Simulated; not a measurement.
# Si2YPd2, a composed functional: a self-consistent calculation at fixed positions

Program: an electronic-structure code (development build), plane waves with its own PAW datasets. The cell is a known structure type with other elements put in, at an estimated volume. It was generated, and needn't be a real material.

## Input

Lengths are in Å, energies in eV and positions fractional. Keys for the starting density, mixing and convergence are left out.

```yaml
crystal:
  lattice:
    - [0.0, 4.206169, 0.0]
    - [4.206169, 0.0, 0.0]
    - [2.103084, 2.103084, -4.819039]
  atoms:
    - { symbol: Si, position: [0.375, 0.375, 0.25] }
    - { symbol: Si, position: [0.625, 0.625, 0.75] }
    - { symbol: "Y", position: [0.0, 0.0, 0.0] }
    - { symbol: Pd, position: [0.75, 0.25, 0.5] }
    - { symbol: Pd, position: [0.25, 0.75, 0.5] }
kpoints:
  mp_grid: { grid: [5, 5, 4], shift: [0.0, 0.0, 0.0] }
magnetization:
  spin_polarized: false
scf:
  occupations: { method: fermi_dirac }
  lower_state_search: "off"
hamiltonian:
  pseudopotentials: { kind: paw }
  xc: { exchange: { slater: 0.34, pbe: 0.66 }, correlation: pbesol }
basis:
  ecutwfc: 420
```

## Result

- Free energy: -18899.6786 eV per cell, -3779.9357 eV per atom (its zero depends on the PAW datasets)
- Energy extrapolated to zero smearing: -18899.6437 eV per cell
- Valence electrons: 55
- k-points at the start of the run: 33
- Spin: not polarised

Electrons near each atom are the smooth valence density's integral over a sphere (radii in Å: Si 1.40, Y 1.40, Pd 1.40). The spheres may overlap, only waves up to 11 Å⁻¹ are summed, and the values aren't ionic charges.

| Atom | Electrons |
|---|---|
| Si 1 | 3.72 |
| Si 2 | 3.72 |
| Y 3 | 8.82 |
| Pd 4 | 17.61 |
| Pd 5 | 17.61 |

Long-wave Fourier components of the smooth valence density, as its integral over the cell times exp(-iG·r), in electrons:

| h k l | d, Å | Re | Im |
|---|---|---|---|
| 0 0 1 | 4.819 | -22.2 | 0.00 |
| 0 1 1 | 3.855 | 4.05 | 0.00 |
| 0 1 0 | 3.855 | 4.05 | 0.00 |
| 1 0 0 | 3.855 | 4.05 | 0.00 |
| 1 0 1 | 3.855 | 4.05 | 0.00 |
| 1 1 1 | 2.974 | -15.9 | 0.00 |
| 1 -1 0 | 2.974 | -15.9 | 0.00 |
| 0 1 -1 | 2.553 | 5.04 | 0.00 |
| 1 0 -1 | 2.553 | 5.04 | 0.00 |
| 0 1 2 | 2.553 | 5.04 | 0.00 |
| 1 0 2 | 2.553 | 5.04 | 0.00 |
| 1 1 0 | 2.531 | 24.1 | 0.00 |
| 1 1 2 | 2.531 | 24.1 | 0.00 |
| 1 -1 1 | 2.531 | 24.1 | 0.00 |

This state isn't known to be the ground state.
